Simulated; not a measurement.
# S8Cu4Pr4, a composed functional: a self-consistent calculation at fixed positions

Program: an electronic-structure code (development build), plane waves with its own PAW datasets. The cell is a known structure type with other elements put in, then strained and with its atoms displaced. It was generated, and needn't be a real material.

## Input

Lengths are in Å, energies in eV and positions fractional. Keys for the starting density, mixing and convergence are left out.

```yaml
crystal:
  lattice:
    - [6.446425, -0.030204, -0.034557]
    - [-0.033525, 7.332269, 0.112221]
    - [-0.91291, 0.110342, 7.024658]
  atoms:
    - { symbol: S, position: [0.088981, 0.389858, 0.272939] }
    - { symbol: S, position: [0.903044, 0.895063, 0.221896] }
    - { symbol: S, position: [0.904732, 0.605379, 0.715652] }
    - { symbol: S, position: [0.097989, 0.107542, 0.778879] }
    - { symbol: S, position: [0.584397, 0.267175, 0.000266] }
    - { symbol: S, position: [0.41877, 0.778817, 0.50491] }
    - { symbol: S, position: [0.408059, 0.732234, 0.000795] }
    - { symbol: S, position: [0.577449, 0.226209, 0.488305] }
    - { symbol: Cu, position: [0.07113, 0.658913, 0.049259] }
    - { symbol: Cu, position: [0.911631, 0.166673, 0.448894] }
    - { symbol: Cu, position: [0.920428, 0.3361, 0.942634] }
    - { symbol: Cu, position: [0.075393, 0.838327, 0.553194] }
    - { symbol: Pr, position: [0.312466, 0.051409, 0.199334] }
    - { symbol: Pr, position: [0.687569, 0.54725, 0.307369] }
    - { symbol: Pr, position: [0.691938, 0.952542, 0.810617] }
    - { symbol: Pr, position: [0.319574, 0.453867, 0.689722] }
kpoints:
  mp_grid: { grid: [3, 3, 3], shift: [0.0, 0.5, 0.0] }
magnetization:
  spin_polarized: false
scf:
  occupations: { method: fermi_dirac }
  lower_state_search: "off"
hamiltonian:
  pseudopotentials: { kind: paw }
  xc: { exchange: { b88: 0.86, rpbe: 0.14 }, correlation: pbesol }
basis:
  ecutwfc: 420
```

## Result

- Free energy: -61717.8688 eV per cell, -3857.3668 eV per atom (its zero depends on the PAW datasets)
- Energy extrapolated to zero smearing: -61716.8567 eV per cell
- Valence electrons: 176
- k-points at the start of the run: 14
- Spin: not polarised

Electrons near each atom are the smooth valence density's integral over a sphere (radii in Å: S 1.32, Cu 1.40, Pr 1.40). The spheres may overlap, only waves up to 11 Å⁻¹ are summed, and the values aren't ionic charges.

| Atom | Electrons |
|---|---|
| S 1 | 5.39 |
| S 2 | 5.37 |
| S 3 | 5.38 |
| S 4 | 5.36 |
| S 5 | 5.44 |
| S 6 | 5.44 |
| S 7 | 5.42 |
| S 8 | 5.48 |
| Cu 9 | 18.53 |
| Cu 10 | 18.57 |
| Cu 11 | 18.56 |
| Cu 12 | 18.54 |
| Pr 13 | 10.38 |
| Pr 14 | 10.38 |
| Pr 15 | 10.36 |
| Pr 16 | 10.38 |

Long-wave Fourier components of the smooth valence density, as its integral over the cell times exp(-iG·r), in electrons:

| h k l | d, Å | Re | Im |
|---|---|---|---|
| 0 1 0 | 7.330 | 0.01 | -0.99 |
| 0 0 1 | 7.017 | -0.48 | 0.45 |
| 1 0 0 | 6.388 | 45.6 | 2.22 |
| 0 1 1 | 5.147 | -21.9 | 0.00 |
| 1 0 -1 | 5.075 | 0.75 | -1.24 |
| 0 1 -1 | 4.994 | -20.5 | 0.42 |
| 1 -1 0 | 4.828 | -21.1 | -0.69 |
| 1 1 0 | 4.803 | 19.6 | 0.64 |
| 1 0 1 | 4.437 | 1.44 | 0.72 |
| 1 -1 -1 | 4.224 | -13.1 | 0.00 |
| 1 1 -1 | 4.122 | -15.7 | -1.08 |
| 1 1 1 | 3.822 | -41.4 | 1.02 |
| 1 -1 1 | 3.770 | -40.4 | 0.40 |
| 0 2 0 | 3.665 | -15.9 | -0.14 |

This state isn't known to be the ground state.
